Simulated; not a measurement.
# Ge2Gd6, r2SCAN: a self-consistent calculation at fixed positions

Program: an electronic-structure code (development build), plane waves with its own PAW datasets. The cell is a known structure type with other elements put in, at an estimated volume. It was generated, and needn't be a real material.

## Input

Lengths are in Å, energies in eV and positions fractional. Keys for the starting density, mixing and convergence are left out.

```yaml
crystal:
  lattice:
    - [6.071921, 0.0, 0.0]
    - [0.0, 6.071921, 0.0]
    - [0.0, 0.0, 6.071921]
  atoms:
    - { symbol: Ge, position: [0.0, 0.0, 0.0] }
    - { symbol: Ge, position: [0.5, 0.5, 0.5] }
    - { symbol: Gd, position: [0.25, 0.0, 0.5] }
    - { symbol: Gd, position: [0.5, 0.75, 0.0] }
    - { symbol: Gd, position: [0.75, 0.0, 0.5] }
    - { symbol: Gd, position: [0.5, 0.25, 0.0] }
    - { symbol: Gd, position: [0.0, 0.5, 0.75] }
    - { symbol: Gd, position: [0.0, 0.5, 0.25] }
kpoints:
  mp_grid: { grid: [3, 3, 3], shift: [0.0, 0.0, 0.0] }
magnetization:
  spin_polarized: false
scf:
  occupations: { method: fermi_dirac }
hamiltonian:
  pseudopotentials: { kind: paw }
  xc: r2scan
basis:
  ecutwfc: 500
```

## Result

- Free energy: -64638.1203 eV per cell, -8079.7650 eV per atom (its zero depends on the PAW datasets)
- Energy extrapolated to zero smearing: -64637.8390 eV per cell
- Valence electrons: 136
- k-points at the start of the run: 14 (the crystal's symmetry wasn't imposed)
- Spin: not polarised

Electrons near each atom are the smooth valence density's integral over a sphere (radii in Å: Ge 1.40, Gd 1.40). The spheres may overlap, only waves up to 11 Å⁻¹ are summed, and the values aren't ionic charges.

| Atom | Electrons |
|---|---|
| Ge 1 | 12.80 |
| Ge 2 | 12.80 |
| Gd 3 | 15.92 |
| Gd 4 | 15.92 |
| Gd 5 | 15.92 |
| Gd 6 | 15.92 |
| Gd 7 | 15.92 |
| Gd 8 | 15.92 |

Long-wave Fourier components of the smooth valence density, as its integral over the cell times exp(-iG·r), in electrons:

| h k l | d, Å | Re | Im |
|---|---|---|---|
| 0 1 1 | 4.293 | -3.73 | 0.00 |
| 0 1 -1 | 4.293 | -3.73 | 0.00 |
| 1 0 1 | 4.293 | -3.73 | 0.00 |
| 1 0 -1 | 4.293 | -3.73 | 0.00 |
| 1 1 0 | 4.293 | -3.74 | 0.00 |
| 1 -1 0 | 4.293 | -3.74 | 0.00 |
| 1 -1 1 | 3.506 | -0.02 | 0.00 |
| 1 -1 -1 | 3.506 | 0.02 | 0.00 |
| 0 0 2 | 3.036 | 41.1 | 0.00 |
| 0 2 0 | 3.036 | 41.1 | 0.00 |
| 2 0 0 | 3.036 | 41.1 | 0.00 |
| 0 1 2 | 2.715 | 38.4 | 0.00 |
| 0 1 -2 | 2.715 | 38.4 | 0.00 |
| 0 2 1 | 2.715 | -38.4 | 0.00 |

This state isn't known to be the ground state.
